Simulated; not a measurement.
# Tl4Re2Ir7, a composed functional: a self-consistent calculation at fixed positions

Program: an electronic-structure code (development build), plane waves with its own PAW datasets. The cell is disordered. It was generated, and needn't be a real material.

## Input

Lengths are in Å, energies in eV and positions fractional. Keys for the starting density, mixing and convergence are left out.

```yaml
crystal:
  lattice:
    - [6.73821, -0.03366, 0.148128]
    - [-1.115037, 9.382001, -0.522339]
    - [0.317701, 0.048509, 5.19486]
  atoms:
    - { symbol: Tl, position: [0.174854, 0.268472, 0.544519] }
    - { symbol: Tl, position: [0.786156, 0.323427, 0.369161] }
    - { symbol: Tl, position: [0.783207, 0.169759, 0.855686] }
    - { symbol: Tl, position: [0.106527, 0.033787, 0.141555] }
    - { symbol: Re, position: [0.97327, 0.889339, 0.639894] }
    - { symbol: Re, position: [0.153751, 0.567148, 0.844119] }
    - { symbol: Ir, position: [0.507897, 0.536675, 0.472445] }
    - { symbol: Ir, position: [0.290545, 0.760165, 0.303949] }
    - { symbol: Ir, position: [0.390798, 0.035891, 0.686824] }
    - { symbol: Ir, position: [0.711079, 0.521486, 0.954175] }
    - { symbol: Ir, position: [0.676864, 0.965492, 0.272318] }
    - { symbol: Ir, position: [0.382742, 0.293317, 0.024511] }
    - { symbol: Ir, position: [0.55522, 0.782879, 0.830709] }
kpoints:
  mp_grid: { grid: [3, 2, 4], shift: [0.0, 0.0, 0.0] }
magnetization:
  spin_polarized: false
scf:
  occupations: { method: fermi_dirac }
  lower_state_search: "off"
hamiltonian:
  pseudopotentials: { kind: paw }
  xc: { exchange: r2scan, correlation: pbe }
basis:
  ecutwfc: 500
```

## Result

- Free energy: -151186.6222 eV per cell, -11629.7402 eV per atom (its zero depends on the PAW datasets)
- Energy extrapolated to zero smearing: -151186.2786 eV per cell
- Valence electrons: 201
- k-points at the start of the run: 14
- Spin: not polarised

Electrons near each atom are the smooth valence density's integral over a sphere (radii in Å: Tl 1.40, Re 1.40, Ir 1.40). The spheres may overlap, only waves up to 11 Å⁻¹ are summed, and the values aren't ionic charges.

| Atom | Electrons |
|---|---|
| Tl 1 | 11.29 |
| Tl 2 | 11.25 |
| Tl 3 | 11.29 |
| Tl 4 | 11.29 |
| Re 5 | 12.99 |
| Re 6 | 12.88 |
| Ir 7 | 15.51 |
| Ir 8 | 15.42 |
| Ir 9 | 15.61 |
| Ir 10 | 15.49 |
| Ir 11 | 15.52 |
| Ir 12 | 15.59 |
| Ir 13 | 15.48 |

Long-wave Fourier components of the smooth valence density, as its integral over the cell times exp(-iG·r), in electrons:

| h k l | d, Å | Re | Im |
|---|---|---|---|
| 0 1 0 | 9.381 | 8.58 | 0.86 |
| 1 0 0 | 6.668 | -27.4 | -3.90 |
| 1 -1 0 | 5.772 | 7.56 | 6.94 |
| 0 0 1 | 5.182 | 3.25 | 12.0 |
| 1 1 0 | 5.151 | 13.3 | -10.9 |
| 0 2 0 | 4.690 | 10.2 | 4.73 |
| 0 1 -1 | 4.621 | -4.57 | -1.85 |
| 0 1 1 | 4.455 | -10.7 | -7.67 |
| 1 0 1 | 4.253 | -1.07 | 8.70 |
| 1 -2 0 | 4.074 | 8.63 | 15.8 |
| 1 -1 1 | 4.048 | 4.26 | -5.49 |
| 1 0 -1 | 3.947 | -4.74 | 7.35 |
| 1 1 1 | 3.720 | -10.5 | -16.5 |
| 1 -1 -1 | 3.689 | -4.06 | -10.8 |

This state isn't known to be the ground state.
